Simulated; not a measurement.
# GaC2N, a composed functional: a self-consistent calculation at fixed positions

Program: an electronic-structure code (development build), plane waves with its own PAW datasets. The cell is a known structure type with other elements put in, at an estimated volume. It was generated, and needn't be a real material.

## Input

Lengths are in Å, energies in eV and positions fractional. Keys for the starting density, mixing and convergence are left out.

```yaml
crystal:
  lattice:
    - [2.829075, 0.0, 0.0]
    - [0.0, 2.800426, 0.0]
    - [0.0, 0.0, 4.014309]
  atoms:
    - { symbol: Ga, position: [0.5, 0.0, 0.124] }
    - { symbol: C, position: [0.0, 0.0, 0.866] }
    - { symbol: C, position: [0.0, 0.5, 0.631] }
    - { symbol: "N", position: [0.5, 0.5, 0.38] }
kpoints:
  mp_grid: { grid: [4, 4, 3], shift: [0, 0, 0] }
magnetization:
  spin_polarized: false
scf:
  occupations: { method: cold, width: 0.0257 }
hamiltonian:
  pseudopotentials: { kind: paw }
  xc: { exchange: pbe, correlation: pbe, exx: { coeff: 0.131 } }
basis:
  ecutwfc: 420
```

## Result

The hybrid ran on the mesh above. Its free energy and density were then corrected to a 6×6×5 mesh, by adding the change that a PBE run showed between the two meshes.

- Free energy: -4663.8424 eV per cell, -1165.9606 eV per atom (its zero depends on the PAW datasets)
- Valence electrons: 26
- k-points at the start of the run: 18
- Spin: not polarised

Electrons near each atom are the smooth valence density's integral over a sphere (radii in Å: Ga 1.40, C 1.06, N 1.02). The spheres may overlap, only waves up to 11 Å⁻¹ are summed, and the values aren't ionic charges.

| Atom | Electrons |
|---|---|
| Ga 1 | 14.61 |
| C 2 | 4.41 |
| C 3 | 3.81 |
| N 4 | 5.25 |

Long-wave Fourier components of the smooth valence density, as its integral over the cell times exp(-iG·r), in electrons:

| h k l | d, Å | Re | Im |
|---|---|---|---|
| 0 0 1 | 4.014 | 4.66 | -5.70 |
| 1 0 0 | 2.829 | -7.82 | 0.00 |
| 0 1 0 | 2.800 | 5.99 | 0.00 |
| 1 0 1 | 2.312 | -3.45 | 9.69 |
| 1 0 -1 | 2.312 | -3.45 | -9.69 |
| 0 1 1 | 2.297 | 9.60 | -3.46 |
| 0 1 -1 | 2.297 | 9.60 | 3.46 |
| 0 0 2 | 2.007 | -0.04 | -4.70 |
| 1 1 0 | 1.990 | -4.72 | 0.00 |
| 1 -1 0 | 1.990 | -4.72 | 0.00 |
| 1 1 1 | 1.783 | -4.50 | 3.28 |
| 1 1 -1 | 1.783 | -4.50 | -3.28 |
| 1 -1 1 | 1.783 | -4.50 | 3.28 |
| 1 -1 -1 | 1.783 | -4.50 | -3.28 |

This state isn't known to be the ground state.
